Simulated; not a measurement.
# Cu4FeNi2Se7, r2SCAN: a self-consistent calculation at fixed positions

Program: an electronic-structure code (development build), plane waves with its own PAW datasets. The cell is a known structure type with other elements put in, then strained and with its atoms displaced. It was generated, and needn't be a real material.

## Input

Lengths are in Å, energies in eV and positions fractional. Keys for the starting density, mixing and convergence are left out.

```yaml
crystal:
  lattice:
    - [-0.020908, 5.564413, -0.00225]
    - [6.148016, -2.80511, -0.015483]
    - [1.336735, -0.001439, -8.614723]
  atoms:
    - { symbol: Cu, position: [0.849986, 0.259628, 0.057331] }
    - { symbol: Cu, position: [0.550256, 0.701884, 0.939326] }
    - { symbol: Cu, position: [0.392364, 0.383174, 0.364935] }
    - { symbol: Cu, position: [0.008479, 0.603071, 0.642059] }
    - { symbol: Fe, position: [0.736546, 0.023848, 0.4771] }
    - { symbol: Ni, position: [0.104533, 0.780778, 0.24752] }
    - { symbol: Ni, position: [0.321216, 0.155162, 0.781461] }
    - { symbol: Se, position: [0.004816, 0.987383, 0.017459] }
    - { symbol: Se, position: [0.533741, 0.13744, 0.264381] }
    - { symbol: Se, position: [0.393451, 0.832194, 0.704572] }
    - { symbol: Se, position: [0.278339, 0.57081, 0.173507] }
    - { symbol: Se, position: [0.662099, 0.456963, 0.867471] }
    - { symbol: Se, position: [0.831492, 0.703854, 0.427281] }
    - { symbol: Se, position: [0.083159, 0.287391, 0.578577] }
kpoints:
  mp_grid: { grid: [4, 3, 2], shift: [0.0, 0.5, 0.0] }
magnetization:
  spin_polarized: false
scf:
  occupations: { method: methfessel_paxton, width: 0.0313 }
  lower_state_search: "off"
hamiltonian:
  pseudopotentials: { kind: paw }
  xc: r2scan
basis:
  ecutwfc: 500
```

## Result

- Free energy: -81047.7340 eV per cell, -5789.1239 eV per atom (its zero depends on the PAW datasets)
- Energy extrapolated to zero smearing: -81047.7342 eV per cell
- Valence electrons: 240
- k-points at the start of the run: 14
- Spin: not polarised

Electrons near each atom are the smooth valence density's integral over a sphere (radii in Å: Cu 1.40, Fe 1.40, Ni 1.38, Se 1.40). The spheres may overlap, only waves up to 11 Å⁻¹ are summed, and the values aren't ionic charges.

| Atom | Electrons |
|---|---|
| Cu 1 | 18.47 |
| Cu 2 | 18.74 |
| Cu 3 | 18.71 |
| Cu 4 | 18.81 |
| Fe 5 | 15.52 |
| Ni 6 | 18.04 |
| Ni 7 | 17.39 |
| Se 8 | 14.99 |
| Se 9 | 15.10 |
| Se 10 | 15.18 |
| Se 11 | 15.29 |
| Se 12 | 15.22 |
| Se 13 | 15.41 |
| Se 14 | 15.16 |

Long-wave Fourier components of the smooth valence density, as its integral over the cell times exp(-iG·r), in electrons:

| h k l | d, Å | Re | Im |
|---|---|---|---|
| 0 0 1 | 8.611 | -1.16 | -5.58 |
| 0 1 0 | 6.062 | -10.1 | 3.32 |
| 0 1 1 | 5.367 | 0.19 | -2.49 |
| 1 -1 0 | 5.072 | -0.28 | -3.48 |
| 1 0 0 | 5.043 | 0.68 | -5.66 |
| 0 1 -1 | 4.629 | 3.72 | 0.05 |
| 1 -1 -1 | 4.499 | 1.45 | 2.81 |
| 1 0 1 | 4.482 | -11.0 | 2.76 |
| 0 0 2 | 4.306 | -2.92 | 4.19 |
| 1 -1 1 | 4.252 | 8.08 | 5.48 |
| 1 0 -1 | 4.232 | -12.4 | 11.7 |
| 0 1 2 | 3.801 | 5.01 | -10.6 |
| 1 -1 -2 | 3.392 | 2.15 | -5.12 |
| 1 0 2 | 3.386 | 7.26 | 4.55 |

This state isn't known to be the ground state.
